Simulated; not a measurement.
# CsPbBr3, PBE: a self-consistent calculation at fixed positions

Program: an electronic-structure code (development build), plane waves with its own PAW datasets. The cell is a known structure type with other elements put in, then strained and with its atoms displaced. It was generated, and needn't be a real material.

## Input

Lengths are in Å, energies in eV and positions fractional. Keys for the starting density, mixing and convergence are left out.

```yaml
crystal:
  lattice:
    - [5.835407, 0.029971, -0.071708]
    - [0.029971, 5.820432, -0.10896]
    - [-0.071708, -0.10896, 5.786108]
  atoms:
    - { symbol: Cs, position: [0.98352, 0.079394, 0.991826] }
    - { symbol: Pb, position: [0.527692, 0.451524, 0.519541] }
    - { symbol: Br, position: [0.95304, 0.507148, 0.439502] }
    - { symbol: Br, position: [0.559808, 0.965026, 0.452811] }
    - { symbol: Br, position: [0.441267, 0.488952, 0.971521] }
kpoints:
  mp_grid: { grid: [3, 3, 3], shift: [0.0, 0.5, 0.0] }
magnetization:
  spin_polarized: false
scf:
  occupations: { method: fermi_dirac }
  lower_state_search: "off"
hamiltonian:
  pseudopotentials: { kind: paw }
  xc: pbe
basis:
  ecutwfc: 420
```

## Result

- Free energy: -25932.5534 eV per cell, -5186.5107 eV per atom (its zero depends on the PAW datasets)
- Energy extrapolated to zero smearing: -25932.5534 eV per cell
- Valence electrons: 44
- k-points at the start of the run: 14
- Spin: not polarised

Electrons near each atom are the smooth valence density's integral over a sphere (radii in Å: Cs 1.40, Pb 1.40, Br 1.40). The spheres may overlap, only waves up to 11 Å⁻¹ are summed, and the values aren't ionic charges.

| Atom | Electrons |
|---|---|
| Cs 1 | 6.68 |
| Pb 2 | 11.99 |
| Br 3 | 6.15 |
| Br 4 | 6.10 |
| Br 5 | 6.11 |

Long-wave Fourier components of the smooth valence density, as its integral over the cell times exp(-iG·r), in electrons:

| h k l | d, Å | Re | Im |
|---|---|---|---|
| 1 0 0 | 5.834 | -10.0 | 4.29 |
| 0 1 0 | 5.817 | -11.0 | -5.40 |
| 0 0 1 | 5.782 | -10.0 | -1.04 |
| 0 1 -1 | 4.180 | 8.11 | 0.45 |
| 1 0 -1 | 4.158 | 9.08 | -3.49 |
| 1 1 0 | 4.139 | 9.28 | 0.92 |
| 1 -1 0 | 4.100 | 8.83 | 0.67 |
| 1 0 1 | 4.057 | 11.0 | -7.40 |
| 0 1 1 | 4.026 | 9.61 | -2.11 |
| 1 1 -1 | 3.438 | 5.59 | -4.89 |
| 1 -1 1 | 3.359 | 5.08 | 9.77 |
| 1 -1 -1 | 3.330 | 4.42 | 2.33 |
| 1 1 1 | 3.298 | 3.99 | 3.12 |
| 2 0 0 | 2.917 | 15.9 | -0.29 |

This state isn't known to be the ground state.
